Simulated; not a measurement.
# Si2Te4, PBE: a self-consistent calculation at fixed positions

Program: an electronic-structure code (development build), plane waves with its own PAW datasets. The cell is strained, with displaced atoms. It was generated, and needn't be a real material.

## Input

Lengths are in Å, energies in eV and positions fractional. Keys for the starting density, mixing and convergence are left out.

```yaml
crystal:
  lattice:
    - [6.59869, 3.528322, 0.043285]
    - [-2.221765, 3.566776, 0.041063]
    - [4.411969, 0.056115, 6.795991]
  atoms:
    - { symbol: Si, position: [0.980389, 0.015799, 0.020607] }
    - { symbol: Si, position: [0.517061, 0.505024, 0.98461] }
    - { symbol: Te, position: [0.035833, 0.618372, 0.276728] }
    - { symbol: Te, position: [0.544584, 0.151957, 0.254276] }
    - { symbol: Te, position: [0.466375, 0.868694, 0.725608] }
    - { symbol: Te, position: [0.964534, 0.374463, 0.743278] }
kpoints:
  mp_grid: { grid: [3, 5, 3], shift: [0.5, 0.5, 0.0] }
magnetization:
  spin_polarized: false
scf:
  occupations: { method: fermi_dirac }
  lower_state_search: "off"
hamiltonian:
  pseudopotentials: { kind: paw }
  xc: pbe
basis:
  ecutwfc: 420
```

## Result

- Free energy: -29189.1370 eV per cell, -4864.8562 eV per atom (its zero depends on the PAW datasets)
- Energy extrapolated to zero smearing: -29189.0436 eV per cell
- Valence electrons: 72
- k-points at the start of the run: 23
- Spin: not polarised

Electrons near each atom are the smooth valence density's integral over a sphere (radii in Å: Si 1.40, Te 1.40). The spheres may overlap, only waves up to 11 Å⁻¹ are summed, and the values aren't ionic charges.

| Atom | Electrons |
|---|---|
| Si 1 | 2.73 |
| Si 2 | 2.71 |
| Te 3 | 13.88 |
| Te 4 | 13.92 |
| Te 5 | 13.88 |
| Te 6 | 13.91 |

Long-wave Fourier components of the smooth valence density, as its integral over the cell times exp(-iG·r), in electrons:

| h k l | d, Å | Re | Im |
|---|---|---|---|
| 0 0 1 | 6.793 | 0.55 | -0.07 |
| 1 0 1 | 6.578 | 0.19 | 0.84 |
| 1 0 0 | 6.509 | 0.15 | 1.59 |
| 0 1 0 | 4.029 | -2.13 | -1.42 |
| 0 1 -1 | 3.984 | 2.30 | -3.03 |
| 1 0 2 | 3.894 | 0.15 | 4.11 |
| 1 0 -1 | 3.851 | -0.82 | 1.26 |
| 1 -1 1 | 3.763 | -17.7 | -0.09 |
| 2 0 1 | 3.733 | -20.5 | 0.81 |
| 1 1 0 | 3.556 | -17.7 | 0.47 |
| 0 0 2 | 3.397 | -37.6 | -0.11 |
| 1 -1 0 | 3.308 | -31.1 | 0.10 |
| 2 0 2 | 3.289 | -29.2 | 1.09 |
| 1 -1 2 | 3.276 | 38.8 | 0.08 |

This state isn't known to be the ground state.
